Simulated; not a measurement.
# V3La, HSE06: a self-consistent calculation at fixed positions

Program: an electronic-structure code (development build), plane waves with its own PAW datasets. The cell is a known structure type with other elements put in, at an estimated volume. It was generated, and needn't be a real material.

## Input

Lengths are in Å, energies in eV and positions fractional. Keys for the starting density, mixing and convergence are left out.

```yaml
crystal:
  lattice:
    - [4.15210394, 0.0, 0.0]
    - [0.0, 4.15210394, 0.0]
    - [0.0, 0.0, 4.15210394]
  atoms:
    - { symbol: V, position: [0.0, 0.5, 0.5], spin: 2.0 }
    - { symbol: V, position: [0.5, 0.0, 0.5], spin: 2.0 }
    - { symbol: V, position: [0.5, 0.5, 0.0], spin: 2.0 }
    - { symbol: La, position: [0.0, 0.0, 0.0] }
kpoints:
  mp_grid: { grid: [4, 4, 4], shift: [0, 0, 0] }
magnetization:
  spin_polarized: true
scf:
  occupations: { method: fermi_dirac }
hamiltonian:
  pseudopotentials: { kind: paw }
  xc: hse06
basis:
  ecutwfc: 420
```

## Result

- Free energy: -14985.3418 eV per cell, -3746.3354 eV per atom (its zero depends on the PAW datasets)
- Energy extrapolated to zero smearing: -14985.3049 eV per cell
- Valence electrons: 50
- k-points at the start of the run: 10
- Spin: collinear
- Total spin moment of the cell: about 2.1 μB

Electrons near each atom are the smooth valence density's integral over a sphere (radii in Å: V 1.40, La 1.40). The spheres may overlap, only waves up to 11 Å⁻¹ are summed, and the values aren't ionic charges. The spin moments are the program's own, from other spheres that don't overlap.

| Atom | Electrons | Spin moment, μB |
|---|---|---|
| V 1 | 12.20 | -2.80 |
| V 2 | 12.15 | 2.43 |
| V 3 | 12.15 | 2.43 |
| La 4 | 8.62 | -0.04 |

Long-wave Fourier components of the smooth valence density, as its integral over the cell times exp(-iG·r), in electrons:

| h k l | d, Å | Re | Im |
|---|---|---|---|
| 0 0 1 | 4.152 | -3.87 | 0.00 |
| 0 1 0 | 4.152 | -3.87 | 0.00 |
| 1 0 0 | 4.152 | -3.75 | 0.00 |
| 0 1 1 | 2.936 | -4.36 | 0.00 |
| 0 1 -1 | 2.936 | -4.36 | 0.00 |
| 1 0 1 | 2.936 | -4.39 | 0.00 |
| 1 0 -1 | 2.936 | -4.39 | 0.00 |
| 1 1 0 | 2.936 | -4.39 | 0.00 |
| 1 -1 0 | 2.936 | -4.39 | 0.00 |
| 1 1 1 | 2.397 | 23.1 | 0.00 |
| 1 1 -1 | 2.397 | 23.1 | 0.00 |
| 1 -1 1 | 2.397 | 23.1 | 0.00 |
| 1 -1 -1 | 2.397 | 23.1 | 0.00 |
| 0 0 2 | 2.076 | 19.6 | 0.00 |

This state isn't known to be the ground state.
